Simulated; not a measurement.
# Tl2O4HoBr, r2SCAN +U: a self-consistent calculation at fixed positions

Program: an electronic-structure code (development build), plane waves with its own PAW datasets. The cell is a known structure type with other elements put in, then strained and with its atoms displaced. It was generated, and needn't be a real material.

## Input

Lengths are in Å, energies in eV and positions fractional. Keys for the starting density, mixing and convergence are left out.

```yaml
crystal:
  lattice:
    - [3.864684, -0.009776, -0.000198]
    - [-0.009776, 3.89013, -0.01078]
    - [-0.000469, -0.025495, 9.156268]
  atoms:
    - { symbol: Tl, position: [0.508795, 0.490886, 0.739679] }
    - { symbol: Tl, position: [0.458671, 0.543719, 0.260682] }
    - { symbol: O, position: [0.534266, 0.060918, 0.846341] }
    - { symbol: O, position: [0.008244, 0.478885, 0.851624] }
    - { symbol: O, position: [0.551694, 0.010781, 0.139357] }
    - { symbol: O, position: [0.066407, 0.505815, 0.139991] }
    - { symbol: Ho, position: [0.015281, 0.968188, 0.998092] }
    - { symbol: Br, position: [0.055217, 0.013742, 0.512185] }
kpoints:
  mp_grid: { grid: [5, 5, 2], shift: [0.5, 0.5, 0.0] }
magnetization:
  spin_polarized: false
scf:
  occupations: { method: fermi_dirac, width: 0.0454 }
hamiltonian:
  pseudopotentials: { kind: paw }
  xc: r2scan
  hubbard:
    projectors: all-electron-ortho-atomic
    sites: [{ species: Ho, l: f, u_eff: 2.9 }]
basis:
  ecutwfc: 500
```

## Result

- Free energy: -39310.7805 eV per cell, -4913.8476 eV per atom (its zero depends on the PAW datasets)
- Energy extrapolated to zero smearing: -39310.7776 eV per cell
- Valence electrons: 78
- k-points at the start of the run: 26
- Spin: not polarised

Electrons near each atom are the smooth valence density's integral over a sphere (radii in Å: Tl 1.40, O 0.95, Ho 1.40, Br 1.40). The spheres may overlap, only waves up to 11 Å⁻¹ are summed, and the values aren't ionic charges.

| Atom | Electrons |
|---|---|
| Tl 1 | 11.41 |
| Tl 2 | 11.45 |
| O 3 | 5.72 |
| O 4 | 5.68 |
| O 5 | 5.67 |
| O 6 | 5.77 |
| Ho 7 | 18.92 |
| Br 8 | 6.01 |

Eigenvalues of the Hubbard occupation matrices (for one spin):

- Ho 7 4f: 0.02 0.07 0.99 1.00 1.00 1.00 1.00

Long-wave Fourier components of the smooth valence density, as its integral over the cell times exp(-iG·r), in electrons:

| h k l | d, Å | Re | Im |
|---|---|---|---|
| 0 0 1 | 9.156 | 26.1 | 1.25 |
| 0 0 2 | 4.578 | -2.84 | -0.70 |
| 0 1 0 | 3.890 | 2.46 | 1.81 |
| 1 0 0 | 3.865 | 2.69 | -4.25 |
| 0 1 -1 | 3.587 | 7.16 | 1.60 |
| 0 1 1 | 3.573 | 16.2 | 1.64 |
| 1 0 -1 | 3.561 | 15.9 | -0.17 |
| 1 0 1 | 3.560 | 9.16 | 0.45 |
| 0 0 3 | 3.052 | -3.31 | -0.69 |
| 0 1 -2 | 2.973 | 27.4 | 2.18 |
| 0 1 2 | 2.956 | 30.4 | 1.29 |
| 1 0 -2 | 2.953 | 30.2 | -1.38 |
| 1 0 2 | 2.953 | 28.4 | -0.85 |
| 1 -1 0 | 2.749 | 9.45 | 0.94 |

This state isn't known to be the ground state.
